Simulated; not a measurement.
# Sc4Pt6Si4, r2SCAN: a self-consistent calculation at fixed positions

Program: an electronic-structure code (development build), plane waves with its own PAW datasets. The cell is strained, with displaced atoms. It was generated, and needn't be a real material.

## Input

Lengths are in Å, energies in eV and positions fractional. Keys for the starting density, mixing and convergence are left out.

```yaml
crystal:
  lattice:
    - [6.58413, -0.073435, 0.03837]
    - [-0.100403, 8.716722, -0.009083]
    - [0.024371, -0.00422, 4.099995]
  atoms:
    - { symbol: Sc, position: [0.401113, 0.195521, 0.009098] }
    - { symbol: Sc, position: [0.608201, 0.794656, 0.968615] }
    - { symbol: Sc, position: [0.876087, 0.3143, 0.945942] }
    - { symbol: Sc, position: [0.163551, 0.654885, 0.963301] }
    - { symbol: Pt, position: [0.182753, 0.445363, 0.499238] }
    - { symbol: Pt, position: [0.794667, 0.616535, 0.527219] }
    - { symbol: Pt, position: [0.67899, 0.072332, 0.475955] }
    - { symbol: Pt, position: [0.299661, 0.926425, 0.46888] }
    - { symbol: Pt, position: [0.980829, 0.982778, 0.990963] }
    - { symbol: Pt, position: [0.507291, 0.47259, 0.953721] }
    - { symbol: Si, position: [0.040885, 0.113047, 0.427106] }
    - { symbol: Si, position: [0.950704, 0.857198, 0.572996] }
    - { symbol: Si, position: [0.586937, 0.353693, 0.503201] }
    - { symbol: Si, position: [0.424384, 0.605488, 0.554609] }
kpoints:
  mp_grid: { grid: [3, 2, 5], shift: [0.5, 0.5, 0.0] }
magnetization:
  spin_polarized: false
scf:
  occupations: { method: fermi_dirac, width: 0.0111 }
  lower_state_search: "off"
hamiltonian:
  pseudopotentials: { kind: paw }
  xc: r2scan
basis:
  ecutwfc: 500
```

## Result

- Free energy: -86349.3268 eV per cell, -6167.8091 eV per atom (its zero depends on the PAW datasets)
- Energy extrapolated to zero smearing: -86349.3258 eV per cell
- Valence electrons: 168
- k-points at the start of the run: 15
- Spin: not polarised

Electrons near each atom are the smooth valence density's integral over a sphere (radii in Å: Sc 1.40, Pt 1.40, Si 1.40). The spheres may overlap, only waves up to 11 Å⁻¹ are summed, and the values aren't ionic charges.

| Atom | Electrons |
|---|---|
| Sc 1 | 9.57 |
| Sc 2 | 9.53 |
| Sc 3 | 9.49 |
| Sc 4 | 9.67 |
| Pt 5 | 17.28 |
| Pt 6 | 17.23 |
| Pt 7 | 17.13 |
| Pt 8 | 17.11 |
| Pt 9 | 17.63 |
| Pt 10 | 17.75 |
| Si 11 | 4.24 |
| Si 12 | 4.68 |
| Si 13 | 4.11 |
| Si 14 | 4.94 |

Long-wave Fourier components of the smooth valence density, as its integral over the cell times exp(-iG·r), in electrons:

| h k l | d, Å | Re | Im |
|---|---|---|---|
| 0 1 0 | 8.715 | -1.49 | 3.77 |
| 1 0 0 | 6.582 | -3.85 | 1.97 |
| 1 -1 0 | 5.311 | 7.63 | -0.06 |
| 1 1 0 | 5.196 | 8.60 | 8.95 |
| 0 2 0 | 4.357 | 34.4 | 0.21 |
| 0 0 1 | 4.100 | -4.32 | 8.59 |
| 0 1 -1 | 3.712 | 0.49 | 5.57 |
| 0 1 1 | 3.707 | -5.75 | -16.0 |
| 1 -2 0 | 3.672 | -17.1 | -8.97 |
| 1 2 0 | 3.596 | 23.7 | -7.94 |
| 1 0 1 | 3.498 | -6.37 | 1.46 |
| 1 0 -1 | 3.462 | 2.53 | 0.47 |
| 2 0 0 | 3.291 | -7.38 | -2.51 |
| 1 -1 1 | 3.262 | 24.7 | 4.92 |

This state isn't known to be the ground state.
